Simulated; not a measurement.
# Ba2CuBrO2, HSE06: a self-consistent calculation at fixed positions

Program: an electronic-structure code (development build), plane waves with its own PAW datasets. The cell is strained, with displaced atoms. It was generated, and needn't be a real material.

## Input

Lengths are in Å, energies in eV and positions fractional. Keys for the starting density, mixing and convergence are left out.

```yaml
crystal:
  lattice:
    - [4.195016, 0.055096, -0.005846]
    - [-2.049794, 3.678882, 0.012038]
    - [-2.094993, 1.232037, 9.77073]
  atoms:
    - { symbol: Ba, position: [0.750745, 0.257159, 0.246447] }
    - { symbol: Ba, position: [0.254986, 0.765745, 0.757234] }
    - { symbol: Cu, position: [0.50311, 0.49572, 0.501907] }
    - { symbol: Br, position: [0.999557, 0.001962, 0.997407] }
    - { symbol: O, position: [0.424682, 0.550073, 0.311566] }
    - { symbol: O, position: [0.560248, 0.446885, 0.679934] }
kpoints:
  mp_grid: { grid: [2, 2, 1], shift: [0, 0, 0] }
magnetization:
  spin_polarized: true
scf:
  occupations: { method: fermi_dirac, width: 0.0106 }
hamiltonian:
  pseudopotentials: { kind: paw }
  xc: hse06
basis:
  ecutwfc: 420
```

## Result

The hybrid ran on the mesh above. Its free energy and density were then corrected to a 5×5×2 mesh, by adding the change that a PBE run showed between the two meshes.

- Free energy: -22460.0729 eV per cell, -3743.3455 eV per atom (its zero depends on the PAW datasets)
- Valence electrons: 58
- k-points at the start of the run: 4
- Spin: collinear, with every site's spin moment under 0.01 μB

Electrons near each atom are the smooth valence density's integral over a sphere (radii in Å: Ba 1.40, Cu 1.40, Br 1.40, O 0.95). The spheres may overlap, only waves up to 11 Å⁻¹ are summed, and the values aren't ionic charges.

| Atom | Electrons |
|---|---|
| Ba 1 | 7.41 |
| Ba 2 | 7.39 |
| Cu 3 | 19.28 |
| Br 4 | 6.16 |
| O 5 | 5.70 |
| O 6 | 5.74 |

Long-wave Fourier components of the smooth valence density, as its integral over the cell times exp(-iG·r), in electrons:

| h k l | d, Å | Re | Im |
|---|---|---|---|
| 0 0 1 | 9.765 | -16.1 | 0.18 |
| 0 0 2 | 4.882 | 1.83 | -0.35 |
| 0 1 0 | 3.674 | -21.3 | -0.59 |
| 1 0 0 | 3.662 | -21.3 | -0.12 |
| 0 1 1 | 3.596 | 17.2 | 1.27 |
| 1 -1 -1 | 3.585 | -21.6 | 0.40 |
| 1 0 -1 | 3.579 | 17.9 | 0.03 |
| 1 -1 0 | 3.501 | 17.7 | -0.85 |
| 0 1 -1 | 3.300 | 27.6 | -0.01 |
| 1 0 1 | 3.296 | 26.5 | -0.65 |
| 0 0 3 | 3.255 | -3.42 | 1.50 |
| 1 -1 -2 | 3.244 | 26.3 | 0.20 |
| 0 1 2 | 3.139 | -8.53 | 0.34 |
| 1 0 -2 | 3.123 | -9.11 | -0.18 |

This state isn't known to be the ground state.
